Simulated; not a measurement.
# Pt4As8, PBE: a self-consistent calculation at fixed positions

Program: an electronic-structure code (development build), plane waves with its own PAW datasets. The cell is strained, with displaced atoms. It was generated, and needn't be a real material.

## Input

Lengths are in Å, energies in eV and positions fractional. Keys for the starting density, mixing and convergence are left out.

```yaml
crystal:
  lattice:
    - [5.773965, 0.015021, -0.002436]
    - [0.015021, 6.011569, -0.001783]
    - [-0.002436, -0.001783, 5.930119]
  atoms:
    - { symbol: Pt, position: [0.993899, 0.008238, 0.994146] }
    - { symbol: Pt, position: [0.499441, 0.039716, 0.488307] }
    - { symbol: Pt, position: [0.523797, 0.500536, 0.003243] }
    - { symbol: Pt, position: [0.992526, 0.522441, 0.539896] }
    - { symbol: As, position: [0.396876, 0.370552, 0.391896] }
    - { symbol: As, position: [0.133421, 0.628674, 0.88651] }
    - { symbol: As, position: [0.903578, 0.10746, 0.596013] }
    - { symbol: As, position: [0.614248, 0.886898, 0.112624] }
    - { symbol: As, position: [0.632801, 0.561547, 0.610215] }
    - { symbol: As, position: [0.860019, 0.399108, 0.113509] }
    - { symbol: As, position: [0.095642, 0.894803, 0.374262] }
    - { symbol: As, position: [0.398602, 0.141362, 0.867706] }
kpoints:
  mp_grid: { grid: [3, 3, 3], shift: [0.5, 0.0, 0.5] }
magnetization:
  spin_polarized: false
scf:
  occupations: { method: fermi_dirac, width: 0.1005 }
  lower_state_search: "off"
hamiltonian:
  pseudopotentials: { kind: paw }
  xc: pbe
basis:
  ecutwfc: 420
```

## Result

- Free energy: -88941.8462 eV per cell, -7411.8205 eV per atom (its zero depends on the PAW datasets)
- Energy extrapolated to zero smearing: -88941.8335 eV per cell
- Valence electrons: 192
- k-points at the start of the run: 14
- Spin: not polarised

Electrons near each atom are the smooth valence density's integral over a sphere (radii in Å: Pt 1.40, As 1.40). The spheres may overlap, only waves up to 11 Å⁻¹ are summed, and the values aren't ionic charges.

| Atom | Electrons |
|---|---|
| Pt 1 | 17.28 |
| Pt 2 | 17.46 |
| Pt 3 | 17.62 |
| Pt 4 | 17.51 |
| As 5 | 14.80 |
| As 6 | 14.44 |
| As 7 | 14.54 |
| As 8 | 14.35 |
| As 9 | 14.82 |
| As 10 | 14.58 |
| As 11 | 14.53 |
| As 12 | 14.37 |

Long-wave Fourier components of the smooth valence density, as its integral over the cell times exp(-iG·r), in electrons:

| h k l | d, Å | Re | Im |
|---|---|---|---|
| 0 1 0 | 6.011 | -2.34 | -7.12 |
| 0 0 1 | 5.930 | -1.18 | 2.41 |
| 1 0 0 | 5.774 | -0.80 | 6.64 |
| 0 1 -1 | 4.223 | -3.08 | 12.3 |
| 0 1 1 | 4.221 | 0.92 | -0.33 |
| 1 1 0 | 4.175 | 6.19 | 5.90 |
| 1 -1 0 | 4.154 | 4.27 | -16.4 |
| 1 0 -1 | 4.139 | -5.46 | -2.24 |
| 1 0 1 | 4.135 | 0.84 | 4.96 |
| 1 1 -1 | 3.415 | 13.8 | -2.89 |
| 1 1 1 | 3.412 | 9.77 | -6.18 |
| 1 -1 -1 | 3.402 | 6.71 | 9.83 |
| 1 -1 1 | 3.402 | 10.6 | 4.82 |
| 0 2 0 | 3.006 | 54.9 | -6.87 |

This state isn't known to be the ground state.
